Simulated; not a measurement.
# Pb2Ag2Br2O2, Hartree-Fock: a self-consistent calculation at fixed positions

Program: an electronic-structure code (development build), plane waves with its own PAW datasets. The cell is strained, with displaced atoms. It was generated, and needn't be a real material.

## Input

Lengths are in Å, energies in eV and positions fractional. Keys for the starting density, mixing and convergence are left out.

```yaml
crystal:
  lattice:
    - [4.044392, 0.011979, 0.00724]
    - [0.011979, 4.083913, -0.022903]
    - [0.020133, -0.063686, 11.414789]
  atoms:
    - { symbol: Pb, position: [0.255057, 0.267491, 0.868807] }
    - { symbol: Pb, position: [0.74781, 0.711696, 0.143286] }
    - { symbol: Ag, position: [0.229374, 0.279585, 0.317524] }
    - { symbol: Ag, position: [0.780315, 0.772836, 0.652378] }
    - { symbol: Br, position: [0.266887, 0.177218, 0.602657] }
    - { symbol: Br, position: [0.755615, 0.733711, 0.404579] }
    - { symbol: O, position: [0.78596, 0.204393, 0.989711] }
    - { symbol: O, position: [0.240758, 0.786282, 0.995489] }
kpoints:
  mp_grid: { grid: [3, 3, 1], shift: [0, 0, 0] }
magnetization:
  spin_polarized: false
scf:
  occupations: { method: fermi_dirac }
hamiltonian:
  pseudopotentials: { kind: paw }
  xc: hf
basis:
  ecutwfc: 420
```

## Result

The hybrid ran on the mesh above. Its free energy and density were then corrected to a 5×5×2 mesh, by adding the change that a PBE run showed between the two meshes.

- Free energy: -45212.7658 eV per cell, -5651.5957 eV per atom (its zero depends on the PAW datasets)
- Valence electrons: 92
- k-points at the start of the run: 5
- Spin: not polarised

Electrons near each atom are the smooth valence density's integral over a sphere (radii in Å: Pb 1.40, Ag 1.40, Br 1.40, O 0.95). The spheres may overlap, only waves up to 11 Å⁻¹ are summed, and the values aren't ionic charges.

| Atom | Electrons |
|---|---|
| Pb 1 | 11.71 |
| Pb 2 | 11.64 |
| Ag 3 | 17.78 |
| Ag 4 | 17.89 |
| Br 5 | 6.25 |
| Br 6 | 6.21 |
| O 7 | 5.61 |
| O 8 | 5.60 |

Long-wave Fourier components of the smooth valence density, as its integral over the cell times exp(-iG·r), in electrons:

| h k l | d, Å | Re | Im |
|---|---|---|---|
| 0 0 1 | 11.414 | 0.35 | -1.48 |
| 0 0 2 | 5.707 | -4.74 | -1.99 |
| 0 1 0 | 4.084 | 0.25 | 0.39 |
| 1 0 0 | 4.044 | 5.50 | -0.26 |
| 0 1 -1 | 3.859 | 5.72 | -10.1 |
| 0 1 1 | 3.831 | -6.93 | 3.22 |
| 1 0 1 | 3.816 | -7.21 | -2.92 |
| 1 0 -1 | 3.808 | 5.30 | -3.18 |
| 0 0 3 | 3.805 | 25.5 | 11.2 |
| 0 1 -2 | 3.339 | -28.3 | 7.99 |
| 1 0 2 | 3.305 | 31.1 | 2.69 |
| 0 1 2 | 3.304 | 36.9 | -0.71 |
| 1 0 -2 | 3.294 | -32.3 | 3.99 |
| 1 1 0 | 2.882 | -34.4 | 2.40 |

This state isn't known to be the ground state.
